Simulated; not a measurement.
# ReO3Ti, HSE06: a self-consistent calculation at fixed positions

Program: an electronic-structure code (development build), plane waves with its own PAW datasets. The cell is a known structure type with other elements put in, at an estimated volume. It was generated, and needn't be a real material.

## Input

Lengths are in Å, energies in eV and positions fractional. Keys for the starting density, mixing and convergence are left out.

```yaml
crystal:
  lattice:
    - [2.658112, 2.661271, 0.0]
    - [2.658112, -2.661271, 0.0]
    - [0.0, 0.0, -3.731285]
  atoms:
    - { symbol: Re, position: [0.0, 0.0, 0.0], spin: 2.0 }
    - { symbol: O, position: [0.482, 0.038, 0.5], spin: 0.0 }
    - { symbol: O, position: [0.962, 0.518, 0.5], spin: 0.0 }
    - { symbol: O, position: [0.48, 0.52, 0.0], spin: 0.0 }
    - { symbol: Ti, position: [0.469, 0.531, 0.5], spin: 1.0 }
kpoints:
  mp_grid: { grid: [5, 5, 5], shift: [0, 0, 0] }
magnetization:
  spin_polarized: true
scf:
  occupations: { method: gaussian, width: 0.1242 }
hamiltonian:
  pseudopotentials: { kind: paw }
  xc: hse06
basis:
  ecutwfc: 420
```

## Result

- Free energy: -15067.8877 eV per cell, -3013.5775 eV per atom (its zero depends on the PAW datasets)
- Energy extrapolated to zero smearing: -15067.8871 eV per cell
- Valence electrons: 45
- k-points at the start of the run: 27
- Spin: collinear
- Total spin moment of the cell: about 5.0 μB

Electrons near each atom are the smooth valence density's integral over a sphere (radii in Å: Re 1.40, O 0.95, Ti 1.40). The spheres may overlap, only waves up to 11 Å⁻¹ are summed, and the values aren't ionic charges. The spin moments are the program's own, from other spheres that don't overlap.

| Atom | Electrons | Spin moment, μB |
|---|---|---|
| Re 1 | 12.98 | 3.55 |
| O 2 | 5.82 | 0.12 |
| O 3 | 5.82 | 0.12 |
| O 4 | 5.84 | 0.12 |
| Ti 5 | 12.83 | 0.03 |

Long-wave Fourier components of the smooth valence density, as its integral over the cell times exp(-iG·r), in electrons:

| h k l | d, Å | Re | Im |
|---|---|---|---|
| 0 1 0 | 3.761 | -3.35 | 1.62 |
| 1 0 0 | 3.761 | -3.35 | -1.62 |
| 0 0 1 | 3.731 | -3.44 | 0.00 |
| 1 -1 0 | 2.661 | 9.39 | 0.60 |
| 1 1 0 | 2.658 | 9.55 | 0.00 |
| 0 1 1 | 2.649 | 9.44 | -0.20 |
| 0 1 -1 | 2.649 | 9.44 | -0.20 |
| 1 0 1 | 2.649 | 9.44 | 0.20 |
| 1 0 -1 | 2.649 | 9.44 | 0.20 |
| 1 -1 1 | 2.167 | 10.2 | 1.20 |
| 1 -1 -1 | 2.167 | 10.2 | 1.20 |
| 1 1 1 | 2.165 | 10.3 | 0.00 |
| 1 1 -1 | 2.165 | 10.3 | 0.00 |
| 0 2 0 | 1.881 | 16.1 | -4.26 |

This state isn't known to be the ground state. A hybrid can settle in a wrong state on a partly filled d or f shell, so these values are doubtful.
